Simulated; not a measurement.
# Rb4Ga4H8, PBE: a self-consistent calculation at fixed positions

Program: an electronic-structure code (development build), plane waves with its own PAW datasets. The cell is disordered. It was generated, and needn't be a real material.

## Input

Lengths are in Å, energies in eV and positions fractional. Keys for the starting density, mixing and convergence are left out.

```yaml
crystal:
  lattice:
    - [8.026173, 0.516995, 0.581043]
    - [-0.577808, 6.998898, 0.723087]
    - [2.087126, 0.071888, 6.600741]
  atoms:
    - { symbol: Rb, position: [0.229262, 0.468895, 0.760839] }
    - { symbol: Rb, position: [0.837504, 0.344246, 0.328011] }
    - { symbol: Rb, position: [3.3e-05, 0.962717, 0.683095] }
    - { symbol: Rb, position: [0.475637, 0.971481, 0.759206] }
    - { symbol: Ga, position: [0.682035, 0.64864, 0.034167] }
    - { symbol: Ga, position: [0.177692, 0.711684, 0.186942] }
    - { symbol: Ga, position: [0.383414, 0.25816, 0.309362] }
    - { symbol: Ga, position: [0.648246, 0.016813, 0.13268] }
    - { symbol: H, position: [0.929778, 0.639927, 0.514742] }
    - { symbol: H, position: [0.362972, 0.724497, 0.340732] }
    - { symbol: H, position: [0.895254, 0.738054, 0.290192] }
    - { symbol: H, position: [0.982495, 0.695951, 0.034889] }
    - { symbol: H, position: [0.006624, 0.926715, 0.107434] }
    - { symbol: H, position: [0.46734, 0.544243, 0.317549] }
    - { symbol: H, position: [0.768499, 0.938588, 0.369611] }
    - { symbol: H, position: [0.168848, 0.112291, 0.2668] }
kpoints:
  mp_grid: { grid: [3, 3, 3], shift: [0.0, 0.5, 0.0] }
magnetization:
  spin_polarized: false
scf:
  occupations: { method: gaussian, width: 0.0698 }
  lower_state_search: "off"
hamiltonian:
  pseudopotentials: { kind: paw }
  xc: pbe
basis:
  ecutwfc: 420
```

## Result

- Free energy: -28320.8708 eV per cell, -1770.0544 eV per atom (its zero depends on the PAW datasets)
- Energy extrapolated to zero smearing: -28320.8638 eV per cell
- Valence electrons: 96
- k-points at the start of the run: 14
- Spin: not polarised

Electrons near each atom are the smooth valence density's integral over a sphere (radii in Å: Rb 1.40, Ga 1.40, H 0.66). The spheres may overlap, only waves up to 11 Å⁻¹ are summed, and the values aren't ionic charges.

| Atom | Electrons |
|---|---|
| Rb 1 | 7.45 |
| Rb 2 | 7.47 |
| Rb 3 | 7.47 |
| Rb 4 | 7.45 |
| Ga 5 | 11.65 |
| Ga 6 | 11.69 |
| Ga 7 | 11.72 |
| Ga 8 | 11.74 |
| H 9 | 0.53 |
| H 10 | 0.55 |
| H 11 | 0.48 |
| H 12 | 0.55 |
| H 13 | 0.53 |
| H 14 | 0.55 |
| H 15 | 0.55 |
| H 16 | 0.55 |

Long-wave Fourier components of the smooth valence density, as its integral over the cell times exp(-iG·r), in electrons:

| h k l | d, Å | Re | Im |
|---|---|---|---|
| 1 0 0 | 7.486 | -8.16 | -0.19 |
| 0 1 0 | 7.028 | 4.92 | 7.45 |
| 0 0 1 | 6.405 | 13.1 | -23.6 |
| 1 0 1 | 6.118 | -2.80 | 17.7 |
| 1 -1 0 | 5.242 | -3.62 | -0.93 |
| 1 1 0 | 5.014 | -8.60 | 17.0 |
| 0 1 1 | 4.972 | -3.76 | 21.7 |
| 1 1 1 | 4.741 | 2.82 | -2.57 |
| 0 1 -1 | 4.527 | 3.38 | 13.3 |
| 1 -1 1 | 4.498 | -9.96 | 13.7 |
| 1 0 -1 | 4.162 | -10.1 | 4.91 |
| 2 0 1 | 3.930 | -13.1 | -9.62 |
| 2 0 0 | 3.743 | -10.2 | -8.20 |
| 1 -1 -1 | 3.724 | 6.55 | -3.14 |

This state isn't known to be the ground state.
